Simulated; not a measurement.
# Sr4H4I3, r2SCAN: a self-consistent calculation at fixed positions

Program: an electronic-structure code (development build), plane waves with its own PAW datasets. The cell is a crystal's, with a point defect. It was generated, and needn't be a real material.

## Input

Lengths are in Å, energies in eV and positions fractional. Keys for the starting density, mixing and convergence are left out.

```yaml
crystal:
  lattice:
    - [8.394738, 0.093609, -0.327218]
    - [0.046804, 4.333706, -0.003707]
    - [-0.316288, -0.007166, 8.046809]
  atoms:
    - { symbol: Sr, position: [0.006082, 0.499084, 0.182163] }
    - { symbol: Sr, position: [0.507267, 0.526151, 0.235709] }
    - { symbol: Sr, position: [0.278144, 0.979589, 0.770939] }
    - { symbol: Sr, position: [0.793306, 0.974362, 0.82129] }
    - { symbol: H, position: [0.020174, 0.995847, 0.980013] }
    - { symbol: H, position: [0.544575, 0.016367, 0.990238] }
    - { symbol: H, position: [0.274189, 0.54768, 0.958089] }
    - { symbol: H, position: [0.770025, 0.418488, 0.052547] }
    - { symbol: I, position: [0.943381, 0.539407, 0.728401] }
    - { symbol: I, position: [0.475258, 0.56047, 0.734774] }
    - { symbol: I, position: [0.228358, 0.026501, 0.312991] }
kpoints:
  mp_grid: { grid: [2, 4, 3], shift: [0.0, 0.5, 0.5] }
magnetization:
  spin_polarized: false
scf:
  occupations: { method: fermi_dirac }
  lower_state_search: "off"
hamiltonian:
  pseudopotentials: { kind: paw }
  xc: r2scan
basis:
  ecutwfc: 500
```

## Result

- Free energy: -36872.5797 eV per cell, -3352.0527 eV per atom (its zero depends on the PAW datasets)
- Energy extrapolated to zero smearing: -36872.5274 eV per cell
- Valence electrons: 95
- k-points at the start of the run: 12
- Spin: not polarised

Electrons near each atom are the smooth valence density's integral over a sphere (radii in Å: Sr 1.40, H 0.66, I 1.40). The spheres may overlap, only waves up to 11 Å⁻¹ are summed, and the values aren't ionic charges.

| Atom | Electrons |
|---|---|
| Sr 1 | 8.07 |
| Sr 2 | 7.93 |
| Sr 3 | 8.25 |
| Sr 4 | 8.39 |
| H 5 | 0.65 |
| H 6 | 0.60 |
| H 7 | 0.63 |
| H 8 | 0.64 |
| I 9 | 15.42 |
| I 10 | 15.37 |
| I 11 | 15.25 |

Long-wave Fourier components of the smooth valence density, as its integral over the cell times exp(-iG·r), in electrons:

| h k l | d, Å | Re | Im |
|---|---|---|---|
| 1 0 0 | 8.374 | 2.16 | -12.4 |
| 0 0 1 | 8.028 | 3.72 | 16.8 |
| 1 0 -1 | 6.036 | 16.8 | 8.90 |
| 1 0 1 | 5.581 | -12.4 | 5.69 |
| 0 1 0 | 4.333 | -11.5 | 8.49 |
| 2 0 0 | 4.187 | 10.5 | 13.1 |
| 0 0 2 | 4.014 | -49.2 | 4.00 |
| 1 1 0 | 3.883 | 0.43 | -17.1 |
| 2 0 -1 | 3.837 | 22.5 | -9.66 |
| 1 -1 0 | 3.814 | 3.94 | -11.3 |
| 0 1 -1 | 3.814 | 8.86 | 11.9 |
| 0 1 1 | 3.812 | -11.6 | -11.4 |
| 1 0 -2 | 3.735 | -5.73 | 10.0 |
| 2 0 1 | 3.599 | -17.4 | 11.3 |

This state isn't known to be the ground state.
